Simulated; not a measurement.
# GeBaP2O8, r2SCAN: a self-consistent calculation at fixed positions

Program: an electronic-structure code (development build), plane waves with its own PAW datasets. The cell matches entry 1563126 of the Crystallography Open Database, at 1.033 times its volume per atom.

## Input

Lengths are in Å, energies in eV and positions fractional. Keys for the starting density, mixing and convergence are left out.

```yaml
crystal:
  lattice:
    - [4.027103, 2.565597, 0.0]
    - [4.027103, -2.565597, 0.0]
    - [0.673484, 0.0, -7.76981]
  atoms:
    - { symbol: Ge, position: [0.0, 0.0, 0.0] }
    - { symbol: Ba, position: [0.0, 0.0, 0.5] }
    - { symbol: P, position: [0.36962, 0.36962, 0.80495] }
    - { symbol: P, position: [0.63038, 0.63038, 0.19505] }
    - { symbol: O, position: [0.2314, 0.2314, 0.9527] }
    - { symbol: O, position: [0.7686, 0.7686, 0.0473] }
    - { symbol: O, position: [0.3175, 0.3175, 0.6172] }
    - { symbol: O, position: [0.6825, 0.6825, 0.3828] }
    - { symbol: O, position: [0.7288, 0.2294, 0.826] }
    - { symbol: O, position: [0.7706, 0.2712, 0.174] }
    - { symbol: O, position: [0.2712, 0.7706, 0.174] }
    - { symbol: O, position: [0.2294, 0.7288, 0.826] }
kpoints:
  mp_grid: { grid: [4, 4, 3], shift: [0.0, 0.0, 0.5] }
magnetization:
  spin_polarized: false
scf:
  occupations: { method: fermi_dirac }
  lower_state_search: "off"
hamiltonian:
  pseudopotentials: { kind: paw }
  xc: r2scan
basis:
  ecutwfc: 500
```

## Result

- Free energy: -16344.1465 eV per cell, -1362.0122 eV per atom (its zero depends on the PAW datasets)
- Energy extrapolated to zero smearing: -16344.1465 eV per cell
- Valence electrons: 82
- k-points at the start of the run: 17
- Spin: not polarised

Electrons near each atom are the smooth valence density's integral over a sphere (radii in Å: Ge 1.40, Ba 1.40, P 1.39, O 0.95). The spheres may overlap, only waves up to 11 Å⁻¹ are summed, and the values aren't ionic charges.

| Atom | Electrons |
|---|---|
| Ge 1 | 14.40 |
| Ba 2 | 7.31 |
| P 3 | 9.35 |
| P 4 | 9.35 |
| O 5 | 5.98 |
| O 6 | 5.98 |
| O 7 | 5.86 |
| O 8 | 5.86 |
| O 9 | 5.95 |
| O 10 | 5.95 |
| O 11 | 5.95 |
| O 12 | 5.95 |

Long-wave Fourier components of the smooth valence density, as its integral over the cell times exp(-iG·r), in electrons:

| h k l | d, Å | Re | Im |
|---|---|---|---|
| 0 0 1 | 7.770 | 20.5 | 0.00 |
| 0 1 0 | 4.323 | 9.82 | 0.00 |
| 1 0 0 | 4.323 | 9.82 | 0.00 |
| 1 1 0 | 4.012 | 18.5 | 0.00 |
| 0 0 2 | 3.885 | 9.68 | 0.00 |
| 0 1 1 | 3.854 | 21.3 | 0.00 |
| 1 0 1 | 3.854 | 21.3 | 0.00 |
| 0 1 -1 | 3.705 | -3.29 | 0.00 |
| 1 0 -1 | 3.705 | -3.29 | 0.00 |
| 1 1 1 | 3.697 | -3.07 | 0.00 |
| 1 1 -1 | 3.446 | 22.3 | 0.00 |
| 0 1 2 | 2.959 | 12.7 | 0.00 |
| 1 0 2 | 2.959 | 12.7 | 0.00 |
| 1 1 2 | 2.920 | -2.67 | 0.00 |

This state isn't known to be the ground state.
